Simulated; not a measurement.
# Cl12Ir4, PBE +U: a self-consistent calculation at fixed positions

Program: an electronic-structure code (development build), plane waves with its own PAW datasets. The cell is a known structure type with other elements put in, at an estimated volume. It was generated, and needn't be a real material.

## Input

Lengths are in Å, energies in eV and positions fractional. Keys for the starting density, mixing and convergence are left out.

```yaml
crystal:
  lattice:
    - [12.39779672, 0.0, 0.0]
    - [-3.09944918, 5.36840849, 0.0]
    - [0.0, 0.0, 5.72120374]
  atoms:
    - { symbol: Cl, position: [0.155, 0.0, 0.25] }
    - { symbol: Cl, position: [0.655, 0.0, 0.25] }
    - { symbol: Cl, position: [0.155, 0.31, 0.75] }
    - { symbol: Cl, position: [0.655, 0.31, 0.75] }
    - { symbol: Cl, position: [0.0, 0.31, 0.25] }
    - { symbol: Cl, position: [0.5, 0.31, 0.25] }
    - { symbol: Cl, position: [0.345, 0.0, 0.75] }
    - { symbol: Cl, position: [0.845, 0.0, 0.75] }
    - { symbol: Cl, position: [0.345, 0.69, 0.25] }
    - { symbol: Cl, position: [0.845, 0.69, 0.25] }
    - { symbol: Cl, position: [0.0, 0.69, 0.75] }
    - { symbol: Cl, position: [0.5, 0.69, 0.75] }
    - { symbol: Ir, position: [0.0, 0.0, 0.0] }
    - { symbol: Ir, position: [0.5, 0.0, 0.0] }
    - { symbol: Ir, position: [0.0, 0.0, 0.5] }
    - { symbol: Ir, position: [0.5, 0.0, 0.5] }
kpoints:
  mp_grid: { grid: [2, 4, 3], shift: [0.0, 0.0, 0.0] }
magnetization:
  spin_polarized: false
scf:
  occupations: { method: cold, width: 0.0677 }
hamiltonian:
  pseudopotentials: { kind: paw }
  xc: pbe
  hubbard:
    projectors: all-electron-ortho-atomic
    sites: [{ species: Ir, l: d, u_eff: 2.06 }]
    double_counting: amf
basis:
  ecutwfc: 420
```

## Result

- Free energy: -60703.7601 eV per cell, -3793.9850 eV per atom (its zero depends on the PAW datasets)
- Energy extrapolated to zero smearing: -60703.7601 eV per cell
- Valence electrons: 152
- k-points at the start of the run: 10
- Spin: not polarised

Electrons near each atom are the smooth valence density's integral over a sphere (radii in Å: Cl 1.28, Ir 1.40). The spheres may overlap, only waves up to 11 Å⁻¹ are summed, and the values aren't ionic charges.

| Atom | Electrons |
|---|---|
| Cl 1 | 6.25 |
| Cl 2 | 6.25 |
| Cl 3 | 6.25 |
| Cl 4 | 6.25 |
| Cl 5 | 6.25 |
| Cl 6 | 6.25 |
| Cl 7 | 6.25 |
| Cl 8 | 6.25 |
| Cl 9 | 6.25 |
| Cl 10 | 6.25 |
| Cl 11 | 6.25 |
| Cl 12 | 6.25 |
| Ir 13 | 16.00 |
| Ir 14 | 16.00 |
| Ir 15 | 16.00 |
| Ir 16 | 16.00 |

Eigenvalues of the Hubbard occupation matrices (for one spin):

- Ir 13 5d: 0.43 0.43 0.98 0.99 0.99
- Ir 14 5d: 0.43 0.43 0.98 0.99 0.99
- Ir 15 5d: 0.43 0.43 0.98 0.99 0.99
- Ir 16 5d: 0.43 0.43 0.98 0.99 0.99

Long-wave Fourier components of the smooth valence density, as its integral over the cell times exp(-iG·r), in electrons:

| h k l | d, Å | Re | Im |
|---|---|---|---|
| 0 1 0 | 5.368 | 62.1 | 0.00 |
| 2 -1 0 | 5.368 | 62.1 | 0.00 |
| 2 0 0 | 5.368 | 62.1 | 0.00 |
| 2 -2 0 | 3.099 | 19.7 | 0.00 |
| 2 1 0 | 3.099 | 19.7 | 0.00 |
| 4 -1 0 | 3.099 | 19.7 | 0.00 |
| 0 0 2 | 2.861 | -1.52 | 0.00 |
| 2 -2 1 | 2.725 | -30.1 | 0.00 |
| 2 -2 -1 | 2.725 | 30.1 | 0.00 |
| 2 1 1 | 2.725 | -30.1 | 0.00 |
| 2 1 -1 | 2.725 | 30.1 | 0.00 |
| 4 -1 1 | 2.725 | 30.1 | 0.00 |
| 4 -1 -1 | 2.725 | -30.1 | 0.00 |
| 0 2 0 | 2.684 | 29.0 | 0.00 |

This state isn't known to be the ground state.
